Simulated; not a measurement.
# Ca2In4P4, PBE: a self-consistent calculation at fixed positions

Program: an electronic-structure code (development build), plane waves with its own PAW datasets. The cell is a known structure type with other elements put in, then strained and with its atoms displaced. It was generated, and needn't be a real material.

## Input

Lengths are in Å, energies in eV and positions fractional. Keys for the starting density, mixing and convergence are left out.

```yaml
crystal:
  lattice:
    - [4.069995, 0.114655, 0.057195]
    - [-1.935703, 3.262698, 0.044787]
    - [0.246479, 0.365169, 16.936436]
  atoms:
    - { symbol: Ca, position: [0.031748, 0.026014, 0.010108] }
    - { symbol: Ca, position: [0.954451, 0.018243, 0.497853] }
    - { symbol: In, position: [0.681123, 0.330246, 0.165791] }
    - { symbol: In, position: [0.376899, 0.698438, 0.680213] }
    - { symbol: In, position: [0.69542, 0.350684, 0.323897] }
    - { symbol: In, position: [0.364197, 0.700321, 0.829747] }
    - { symbol: P, position: [0.344356, 0.683189, 0.117394] }
    - { symbol: P, position: [0.640464, 0.347564, 0.613034] }
    - { symbol: P, position: [0.317153, 0.668313, 0.38969] }
    - { symbol: P, position: [0.682099, 0.348029, 0.892478] }
kpoints:
  mp_grid: { grid: [5, 5, 1], shift: [0.0, 0.0, 0.5] }
magnetization:
  spin_polarized: false
scf:
  occupations: { method: gaussian, width: 0.0131 }
  lower_state_search: "off"
hamiltonian:
  pseudopotentials: { kind: paw }
  xc: pbe
basis:
  ecutwfc: 420
```

## Result

- Free energy: -29051.8358 eV per cell, -2905.1836 eV per atom (its zero depends on the PAW datasets)
- Energy extrapolated to zero smearing: -29051.8358 eV per cell
- Valence electrons: 92
- k-points at the start of the run: 13
- Spin: not polarised

Electrons near each atom are the smooth valence density's integral over a sphere (radii in Å: Ca 1.40, In 1.40, P 1.39). The spheres may overlap, only waves up to 11 Å⁻¹ are summed, and the values aren't ionic charges.

| Atom | Electrons |
|---|---|
| Ca 1 | 8.48 |
| Ca 2 | 8.47 |
| In 3 | 11.81 |
| In 4 | 11.75 |
| In 5 | 11.63 |
| In 6 | 11.72 |
| P 7 | 4.84 |
| P 8 | 4.72 |
| P 9 | 4.67 |
| P 10 | 4.67 |

Long-wave Fourier components of the smooth valence density, as the integral over the cell of the density times exp(-iG·r), in electrons:

| h k l | d, Å | Re | Im |
|---|---|---|---|
| 0 0 1 | 16.920 | 1.36 | -0.58 |
| 0 0 2 | 8.460 | -6.23 | -0.94 |
| 0 0 3 | 5.640 | -0.67 | -3.24 |
| 0 0 4 | 4.230 | -10.9 | -0.77 |
| 1 0 0 | 3.556 | -11.3 | 3.78 |
| 1 0 1 | 3.513 | 19.0 | -8.09 |
| 1 0 -1 | 3.448 | -19.7 | 2.57 |
| 0 0 5 | 3.384 | -4.06 | -0.47 |
| 1 -1 0 | 3.379 | -10.2 | 2.77 |
| 1 0 2 | 3.333 | 21.9 | 0.40 |
| 1 -1 1 | 3.314 | -20.3 | -0.99 |
| 0 1 0 | 3.314 | -6.71 | 0.44 |
| 1 -1 -1 | 3.313 | 18.8 | -3.94 |
| 0 1 1 | 3.278 | -20.8 | 1.88 |

This state isn't known to be the ground state.
